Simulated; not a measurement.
# Ge4Rh8, PBE: a self-consistent calculation at fixed positions

Program: an electronic-structure code (development build), plane waves with its own PAW datasets. The cell is strained, with displaced atoms. It was generated, and needn't be a real material.

## Input

Lengths are in Å, energies in eV and positions fractional. Keys for the starting density, mixing and convergence are left out.

```yaml
crystal:
  lattice:
    - [7.40382, -0.004372, 0.003018]
    - [-0.003142, 5.327857, -0.001501]
    - [0.001595, -0.001104, 3.912418]
  atoms:
    - { symbol: Ge, position: [0.608033, 0.712295, 0.245328] }
    - { symbol: Ge, position: [0.395023, 0.286319, 0.763228] }
    - { symbol: Ge, position: [0.099661, 0.78555, 0.747422] }
    - { symbol: Ge, position: [0.886919, 0.211732, 0.263005] }
    - { symbol: Rh, position: [0.212608, 0.030591, 0.234694] }
    - { symbol: Rh, position: [0.796871, 0.971706, 0.753387] }
    - { symbol: Rh, position: [0.711735, 0.459947, 0.757713] }
    - { symbol: Rh, position: [0.288946, 0.526478, 0.259319] }
    - { symbol: Rh, position: [0.58344, 0.170508, 0.257566] }
    - { symbol: Rh, position: [0.429581, 0.844091, 0.749706] }
    - { symbol: Rh, position: [0.076196, 0.323054, 0.740039] }
    - { symbol: Rh, position: [0.932998, 0.656052, 0.24806] }
kpoints:
  mp_grid: { grid: [3, 4, 5], shift: [0.5, 0.0, 0.0] }
magnetization:
  spin_polarized: false
scf:
  occupations: { method: fermi_dirac }
  lower_state_search: "off"
hamiltonian:
  pseudopotentials: { kind: paw }
  xc: pbe
basis:
  ecutwfc: 420
```

## Result

- Free energy: -68406.8679 eV per cell, -5700.5723 eV per atom (its zero depends on the PAW datasets)
- Energy extrapolated to zero smearing: -68406.7331 eV per cell
- Valence electrons: 192
- k-points at the start of the run: 31
- Spin: not polarised

Electrons near each atom are the smooth valence density's integral over a sphere (radii in Å: Ge 1.40, Rh 1.40). The spheres may overlap, only waves up to 11 Å⁻¹ are summed, and the values aren't ionic charges.

| Atom | Electrons |
|---|---|
| Ge 1 | 13.62 |
| Ge 2 | 13.73 |
| Ge 3 | 13.69 |
| Ge 4 | 13.88 |
| Rh 5 | 16.59 |
| Rh 6 | 16.63 |
| Rh 7 | 16.64 |
| Rh 8 | 16.56 |
| Rh 9 | 16.79 |
| Rh 10 | 16.67 |
| Rh 11 | 16.72 |
| Rh 12 | 16.72 |

Long-wave Fourier components of the smooth valence density, as its integral over the cell times exp(-iG·r), in electrons:

| h k l | d, Å | Re | Im |
|---|---|---|---|
| 1 0 0 | 7.404 | 1.15 | 1.14 |
| 0 1 0 | 5.328 | 0.68 | -3.05 |
| 1 -1 0 | 4.327 | -4.22 | -0.81 |
| 1 1 0 | 4.322 | -1.84 | 0.68 |
| 0 0 1 | 3.912 | 0.26 | 0.06 |
| 2 0 0 | 3.702 | -3.96 | -0.35 |
| 1 0 1 | 3.460 | -0.22 | 0.12 |
| 1 0 -1 | 3.458 | -2.50 | -0.72 |
| 0 1 -1 | 3.154 | 0.17 | -1.46 |
| 0 1 1 | 3.153 | 1.62 | 3.27 |
| 2 -1 0 | 3.042 | -2.72 | -2.77 |
| 2 1 0 | 3.038 | 2.74 | 4.55 |
| 1 -1 1 | 2.903 | 1.65 | -1.45 |
| 1 -1 -1 | 2.901 | 2.57 | -5.07 |

This state isn't known to be the ground state.
